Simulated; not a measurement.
# Ir3Ho3In3, a composed functional: a self-consistent calculation at fixed positions

Program: an electronic-structure code (development build), plane waves with its own PAW datasets. The cell is a known structure type with other elements put in, at an estimated volume. It was generated, and needn't be a real material.

## Input

Lengths are in Å, energies in eV and positions fractional. Keys for the starting density, mixing and convergence are left out.

```yaml
crystal:
  lattice:
    - [7.61135504, 0.0, 0.0]
    - [-3.80567752, 6.5916284, 0.0]
    - [0.0, 0.0, 3.92908494]
  atoms:
    - { symbol: Ir, position: [0.3333, 0.6667, 0.0] }
    - { symbol: Ir, position: [0.6667, 0.3333, 0.0] }
    - { symbol: Ho, position: [0.40603, 0.0, 0.5] }
    - { symbol: Ho, position: [0.59397, 0.59397, 0.5] }
    - { symbol: Ho, position: [0.0, 0.40603, 0.5] }
    - { symbol: In, position: [0.7427, 0.0, 0.0] }
    - { symbol: In, position: [0.2573, 0.2573, 0.0] }
    - { symbol: In, position: [0.0, 0.7427, 0.0] }
    - { symbol: Ir, position: [0.0, 0.0, 0.5] }
kpoints:
  mp_grid: { grid: [3, 3, 5], shift: [0.0, 0.0, 0.5] }
magnetization:
  spin_polarized: false
scf:
  occupations: { method: gaussian, width: 0.0323 }
  lower_state_search: "off"
hamiltonian:
  pseudopotentials: { kind: paw }
  xc: { exchange: { slater: 0.69, b88: 0.31 }, correlation: vwn5 }
basis:
  ecutwfc: 420
```

## Result

- Free energy: -85545.0143 eV per cell, -9505.0016 eV per atom (its zero depends on the PAW datasets)
- Energy extrapolated to zero smearing: -85544.9653 eV per cell
- Valence electrons: 153
- k-points at the start of the run: 12
- Spin: not polarised

Electrons near each atom are the smooth valence density's integral over a sphere (radii in Å: Ir 1.40, Ho 1.40, In 1.40). The spheres may overlap, only waves up to 11 Å⁻¹ are summed, and the values aren't ionic charges.

| Atom | Electrons |
|---|---|
| Ir 1 | 15.92 |
| Ir 2 | 15.92 |
| Ho 3 | 19.00 |
| Ho 4 | 19.00 |
| Ho 5 | 19.00 |
| In 6 | 11.63 |
| In 7 | 11.63 |
| In 8 | 11.63 |
| Ir 9 | 16.02 |

Long-wave Fourier components of the smooth valence density, as its integral over the cell times exp(-iG·r), in electrons:

| h k l | d, Å | Re | Im |
|---|---|---|---|
| 1 0 0 | 6.592 | -2.09 | 0.00 |
| 0 1 0 | 6.592 | -2.09 | 0.00 |
| 1 -1 0 | 6.592 | -2.11 | 0.00 |
| 0 0 1 | 3.929 | -7.52 | 0.00 |
| 1 1 0 | 3.806 | 6.63 | -12.9 |
| 1 -2 0 | 3.806 | 6.63 | -12.9 |
| 2 -1 0 | 3.806 | 6.63 | 12.9 |
| 0 1 1 | 3.375 | -5.05 | 0.00 |
| 0 1 -1 | 3.375 | -5.05 | 0.00 |
| 1 0 1 | 3.375 | -5.05 | 0.00 |
| 1 0 -1 | 3.375 | -5.05 | 0.00 |
| 1 -1 1 | 3.375 | -5.06 | 0.00 |
| 1 -1 -1 | 3.375 | -5.06 | 0.00 |
| 2 0 0 | 3.296 | 17.3 | 0.00 |

This state isn't known to be the ground state.
